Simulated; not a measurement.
# Pd3B4, PBE with spin-orbit coupling: a self-consistent calculation at fixed positions

Program: an electronic-structure code (development build), plane waves with its own PAW datasets. The cell is a known structure type with other elements put in, at an estimated volume. It was generated, and needn't be a real material.

## Input

Lengths are in Å, energies in eV and positions fractional. Keys for the starting density, mixing and convergence are left out.

```yaml
crystal:
  lattice:
    - [0.0, 0.0, 3.04914781]
    - [3.08426626, 0.0, 0.0]
    - [1.54213313, 6.72423793, -1.5245734]
  atoms:
    - { symbol: Pd, position: [0.1861, 0.8139, 0.3722], spin: 1, spin_axis: [0.21827, 0.95173, -0.21578] }
    - { symbol: Pd, position: [0.8139, 0.1861, 0.6278], spin: 1, spin_axis: [0.21827, 0.95173, -0.21578] }
    - { symbol: B, position: [0.3607, 0.6393, 0.7214] }
    - { symbol: B, position: [0.6393, 0.3607, 0.2786] }
    - { symbol: Pd, position: [0.5, 0.0, 0.0], spin: 1, spin_axis: [0.21827, 0.95173, -0.21578] }
    - { symbol: B, position: [0.9351, 0.5649, 0.8702] }
    - { symbol: B, position: [0.0649, 0.4351, 0.1298] }
kpoints:
  mp_grid: { grid: [6, 6, 3], shift: [0.5, 0.5, 0.0] }
magnetization:
  noncollinear: true
  spin_orbit: true
scf:
  occupations: { method: fermi_dirac }
hamiltonian:
  pseudopotentials: { kind: paw_fr }
  xc: pbe
basis:
  ecutwfc: 420
```

## Result

- Free energy: -21546.6024 eV per cell, -3078.0861 eV per atom (its zero depends on the PAW datasets)
- Energy extrapolated to zero smearing: -21546.5637 eV per cell
- Valence electrons: 66
- k-points at the start of the run: 54
- Spin: spinor wavefunctions, with every site's spin moment under 0.01 μB

Electrons near each atom are the smooth valence density's integral over a sphere (radii in Å: Pd 1.40, B 1.15). The spheres may overlap, only waves up to 11 Å⁻¹ are summed, and the values aren't ionic charges.

| Atom | Electrons |
|---|---|
| Pd 1 | 17.84 |
| Pd 2 | 17.84 |
| B 3 | 3.16 |
| B 4 | 3.16 |
| Pd 5 | 17.79 |
| B 6 | 3.38 |
| B 7 | 3.38 |

Long-wave Fourier components of the smooth valence density, as its integral over the cell times exp(-iG·r), in electrons:

| h k l | d, Å | Re | Im |
|---|---|---|---|
| 0 0 1 | 6.724 | -3.78 | 0.00 |
| 0 0 2 | 3.362 | 8.55 | 0.00 |
| 0 1 0 | 3.006 | 16.4 | 0.00 |
| 0 1 1 | 3.006 | 16.4 | 0.00 |
| 1 0 0 | 2.974 | -1.72 | 0.00 |
| 1 0 -1 | 2.974 | -1.72 | 0.00 |
| 0 1 2 | 2.541 | -7.65 | 0.00 |
| 0 1 -1 | 2.541 | -7.65 | 0.00 |
| 1 0 1 | 2.521 | -26.0 | 0.00 |
| 1 0 -2 | 2.521 | -26.0 | 0.00 |
| 0 0 3 | 2.241 | 21.2 | 0.00 |
| 1 1 0 | 2.168 | 8.14 | 0.00 |
| 1 -1 -1 | 2.168 | 8.13 | 0.00 |
| 1 1 1 | 2.064 | -19.5 | 0.00 |

This state isn't known to be the ground state.
